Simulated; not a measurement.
# Ni4TlNa3SO4F, PBE: a self-consistent calculation at fixed positions

Program: an electronic-structure code (development build), plane waves with its own PAW datasets. The cell is a stack of two films. It was generated, and needn't be a real material.

## Input

Lengths are in Å, energies in eV and positions fractional. Keys for the starting density, mixing and convergence are left out.

```yaml
crystal:
  lattice:
    - [4.840158, -0.02232, 0.030765]
    - [-0.485053, 4.797006, 0.005893]
    - [0.058651, 0.016958, 9.17762]
  atoms:
    - { symbol: Ni, position: [0.559854, 0.581876, 0.095266] }
    - { symbol: Ni, position: [0.062754, 0.928314, 0.031789] }
    - { symbol: Ni, position: [0.035215, 0.327118, 0.17372] }
    - { symbol: Ni, position: [0.489162, 0.040366, 0.241244] }
    - { symbol: Tl, position: [0.921359, 0.783941, 0.295112] }
    - { symbol: Na, position: [0.965085, 0.315766, 0.762758] }
    - { symbol: Na, position: [0.474125, 0.783582, 0.777978] }
    - { symbol: Na, position: [0.502764, 0.328026, 0.486645] }
    - { symbol: S, position: [0.48334, 0.303841, 0.765419] }
    - { symbol: O, position: [0.279471, 0.148954, 0.654855] }
    - { symbol: O, position: [0.325031, 0.421006, 0.854293] }
    - { symbol: O, position: [0.647581, 0.14749, 0.856788] }
    - { symbol: O, position: [0.659434, 0.499951, 0.657313] }
    - { symbol: F, position: [0.014946, 0.822774, 0.494453] }
kpoints:
  mp_grid: { grid: [4, 4, 2], shift: [0.0, 0.5, 0.0] }
magnetization:
  spin_polarized: false
scf:
  occupations: { method: fermi_dirac }
  lower_state_search: "off"
hamiltonian:
  pseudopotentials: { kind: paw }
  xc: pbe
basis:
  ecutwfc: 420
```

## Result

- Free energy: -43231.0188 eV per cell, -3087.9299 eV per atom (its zero depends on the PAW datasets)
- Energy extrapolated to zero smearing: -43230.8183 eV per cell
- Valence electrons: 149
- k-points at the start of the run: 16
- Spin: not polarised

Electrons near each atom are the smooth valence density's integral over a sphere (radii in Å: Ni 1.38, Tl 1.40, Na 1.40, S 1.32, O 0.95, F 0.96). The spheres may overlap, only waves up to 11 Å⁻¹ are summed, and the values aren't ionic charges.

| Atom | Electrons |
|---|---|
| Ni 1 | 17.14 |
| Ni 2 | 17.25 |
| Ni 3 | 17.31 |
| Ni 4 | 17.24 |
| Tl 5 | 11.70 |
| Na 6 | 9.55 |
| Na 7 | 9.20 |
| Na 8 | 8.91 |
| S 9 | 11.15 |
| O 10 | 5.90 |
| O 11 | 6.35 |
| O 12 | 6.08 |
| O 13 | 5.95 |
| F 14 | 6.76 |

Long-wave Fourier components of the smooth valence density, as its integral over the cell times exp(-iG·r), in electrons:

| h k l | d, Å | Re | Im |
|---|---|---|---|
| 0 0 1 | 9.177 | 25.1 | -17.5 |
| 1 0 0 | 4.813 | -6.77 | -1.89 |
| 0 1 0 | 4.795 | 3.33 | -9.32 |
| 0 0 2 | 4.588 | -24.0 | -23.8 |
| 1 0 1 | 4.285 | 7.97 | -14.5 |
| 0 1 1 | 4.256 | 10.1 | -7.53 |
| 0 1 -1 | 4.243 | -9.17 | 14.6 |
| 1 0 -1 | 4.240 | 1.79 | 7.75 |
| 1 -1 0 | 3.591 | 16.8 | -12.9 |
| 1 -1 1 | 3.352 | 2.42 | 18.4 |
| 1 0 2 | 3.343 | 9.74 | -7.07 |
| 1 -1 -1 | 3.336 | 12.3 | 17.0 |
| 0 1 2 | 3.321 | -4.47 | 28.5 |
| 0 1 -2 | 3.309 | 2.49 | 5.97 |

This state isn't known to be the ground state.
